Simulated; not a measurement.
# Cu2Sc2O4, r2SCAN: a self-consistent calculation at fixed positions

Program: an electronic-structure code (development build), plane waves with its own PAW datasets. The cell matches entry 4000157 of the Crystallography Open Database, at 1.000 times its volume per atom.

## Input

Lengths are in Å, energies in eV and positions fractional. Keys for the starting density, mixing and convergence are left out.

```yaml
crystal:
  lattice:
    - [3.21672243, 0.0, 0.0]
    - [-1.60836122, 2.78576584, 0.0]
    - [0.0, 0.0, 11.41049847]
  atoms:
    - { symbol: Cu, position: [0.3333, 0.6667, 0.25] }
    - { symbol: Cu, position: [0.6666, 0.3333, 0.75] }
    - { symbol: Sc, position: [0.0, 0.0, 0.0] }
    - { symbol: Sc, position: [0.0, 0.0, 0.5] }
    - { symbol: O, position: [0.3333, 0.6667, 0.08941] }
    - { symbol: O, position: [0.6666, 0.3333, 0.58941] }
    - { symbol: O, position: [0.3333, 0.6667, 0.41059] }
    - { symbol: O, position: [0.6667, 0.3334, 0.91059] }
kpoints:
  mp_grid: { grid: [6, 6, 2], shift: [0.0, 0.0, 0.5] }
magnetization:
  spin_polarized: false
scf:
  occupations: { method: methfessel_paxton, width: 0.0822 }
  lower_state_search: "off"
hamiltonian:
  pseudopotentials: { kind: paw }
  xc: r2scan
basis:
  ecutwfc: 500
```

## Result

- Free energy: -19828.3591 eV per cell, -2478.5449 eV per atom (its zero depends on the PAW datasets)
- Energy extrapolated to zero smearing: -19828.3591 eV per cell
- Valence electrons: 84
- k-points at the start of the run: 36
- Spin: not polarised

Electrons near each atom are the smooth valence density's integral over a sphere (radii in Å: Cu 1.40, Sc 1.40, O 0.95). The spheres may overlap, only waves up to 11 Å⁻¹ are summed, and the values aren't ionic charges.

| Atom | Electrons |
|---|---|
| Cu 1 | 18.99 |
| Cu 2 | 18.99 |
| Sc 3 | 9.91 |
| Sc 4 | 9.92 |
| O 5 | 5.82 |
| O 6 | 5.82 |
| O 7 | 5.82 |
| O 8 | 5.82 |

Long-wave Fourier components of the smooth valence density, as its integral over the cell times exp(-iG·r), in electrons:

| h k l | d, Å | Re | Im |
|---|---|---|---|
| 0 0 2 | 5.705 | -7.12 | 0.00 |
| 0 0 4 | 2.853 | 29.7 | 0.00 |
| 0 1 0 | 2.786 | -10.9 | 0.00 |
| 1 -1 0 | 2.786 | -10.9 | -0.01 |
| 1 0 0 | 2.786 | -10.9 | -0.01 |
| 0 1 1 | 2.706 | 31.7 | 0.00 |
| 0 1 -1 | 2.706 | -31.7 | 0.00 |
| 1 -1 1 | 2.706 | 31.7 | 0.01 |
| 1 -1 -1 | 2.706 | -31.7 | -0.01 |
| 1 0 1 | 2.706 | -31.7 | -0.01 |
| 1 0 -1 | 2.706 | 31.7 | 0.01 |
| 0 1 2 | 2.503 | 20.5 | 0.00 |
| 0 1 -2 | 2.503 | 20.5 | 0.00 |
| 1 -1 2 | 2.503 | 20.5 | 0.00 |

This state isn't known to be the ground state.
